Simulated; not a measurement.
# Bi6Cl18, r2SCAN: a self-consistent calculation at fixed positions

Program: an electronic-structure code (development build), plane waves with its own PAW datasets. The cell is a slab in vacuum. It was generated, and needn't be a real material.

## Input

Lengths are in Å, energies in eV and positions fractional. Keys for the starting density, mixing and convergence are left out.

```yaml
crystal:
  lattice:
    - [6.541659, 0.0, 0.0]
    - [0.041117, -7.26173, 0.0]
    - [0.0, 0.0, 25.704586]
  atoms:
    - { symbol: Bi, position: [0.497062, 0.136893, 0.060525] }
    - { symbol: Bi, position: [0.050209, 0.521368, 0.250556] }
    - { symbol: Bi, position: [0.544829, 0.904409, 0.437509] }
    - { symbol: Bi, position: [0.019488, 0.259661, 0.124276] }
    - { symbol: Bi, position: [0.536569, 0.654415, 0.312746] }
    - { symbol: Bi, position: [0.061601, 0.038164, 0.50035] }
    - { symbol: Cl, position: [0.173828, 0.302719, 0.033412] }
    - { symbol: Cl, position: [0.702258, 0.700831, 0.222483] }
    - { symbol: Cl, position: [0.220694, 0.07972, 0.409663] }
    - { symbol: Cl, position: [0.191003, 0.565299, 0.158603] }
    - { symbol: Cl, position: [0.716017, 0.949149, 0.345595] }
    - { symbol: Cl, position: [0.23013, 0.34874, 0.533075] }
    - { symbol: Cl, position: [0.678844, 0.423746, 0.096937] }
    - { symbol: Cl, position: [0.205816, 0.830003, 0.284611] }
    - { symbol: Cl, position: [0.723764, 0.215332, 0.471436] }
    - { symbol: Cl, position: [0.348161, 0.084404, 0.155553] }
    - { symbol: Cl, position: [0.876066, 0.47701, 0.344078] }
    - { symbol: Cl, position: [0.39421, 0.87986, 0.531532] }
    - { symbol: Cl, position: [0.337186, 0.837176, 0.027002] }
    - { symbol: Cl, position: [0.86762, 0.219116, 0.218068] }
    - { symbol: Cl, position: [0.381491, 0.613883, 0.402674] }
    - { symbol: Cl, position: [0.843891, 0.951661, 0.095037] }
    - { symbol: Cl, position: [0.370845, 0.338419, 0.278507] }
    - { symbol: Cl, position: [0.902522, 0.742688, 0.467307] }
kpoints:
  mp_grid: { grid: [3, 3, 1], shift: [0.0, 0.0, 0.0] }
magnetization:
  spin_polarized: false
scf:
  occupations: { method: fermi_dirac }
  lower_state_search: "off"
hamiltonian:
  pseudopotentials: { kind: paw }
  xc: r2scan
basis:
  ecutwfc: 500
```

## Result

- Free energy: -93993.2315 eV per cell, -3916.3846 eV per atom (its zero depends on the PAW datasets)
- Energy extrapolated to zero smearing: -93993.2315 eV per cell
- Valence electrons: 216
- k-points at the start of the run: 5
- Spin: not polarised

Electrons near each atom are the smooth valence density's integral over a sphere (radii in Å: Bi 1.40, Cl 1.28). The spheres may overlap, only waves up to 11 Å⁻¹ are summed, and the values aren't ionic charges.

| Atom | Electrons |
|---|---|
| Bi 1 | 12.63 |
| Bi 2 | 12.68 |
| Bi 3 | 12.69 |
| Bi 4 | 12.70 |
| Bi 5 | 12.71 |
| Bi 6 | 12.65 |
| Cl 7 | 6.28 |
| Cl 8 | 6.25 |
| Cl 9 | 6.24 |
| Cl 10 | 6.26 |
| Cl 11 | 6.25 |
| Cl 12 | 6.17 |
| Cl 13 | 6.27 |
| Cl 14 | 6.25 |
| Cl 15 | 6.22 |
| Cl 16 | 6.20 |
| Cl 17 | 6.23 |
| Cl 18 | 6.25 |
| Cl 19 | 6.18 |
| Cl 20 | 6.24 |
| Cl 21 | 6.29 |
| Cl 22 | 6.21 |
| Cl 23 | 6.24 |
| Cl 24 | 6.26 |

Long-wave Fourier components of the smooth valence density, as its integral over the cell times exp(-iG·r), in electrons:

| h k l | d, Å | Re | Im |
|---|---|---|---|
| 0 0 1 | 25.705 | -24.0 | -118 |
| 0 0 2 | 12.852 | 22.6 | -8.94 |
| 0 0 3 | 8.568 | -20.6 | -30.9 |
| 0 1 0 | 7.262 | 13.3 | -6.70 |
| 0 1 1 | 6.988 | -10.8 | -14.5 |
| 0 1 -1 | 6.988 | -15.3 | -42.0 |
| 1 0 0 | 6.542 | -2.33 | -14.9 |
| 0 0 4 | 6.426 | 21.5 | -21.3 |
| 1 0 1 | 6.340 | 3.74 | -3.04 |
| 1 0 -1 | 6.340 | 1.92 | -0.09 |
| 0 1 2 | 6.322 | 10.8 | -17.3 |
| 0 1 -2 | 6.322 | 84.6 | -12.7 |
| 1 0 2 | 5.830 | -20.0 | -28.8 |
| 1 0 -2 | 5.830 | -0.83 | 8.18 |

This state isn't known to be the ground state.
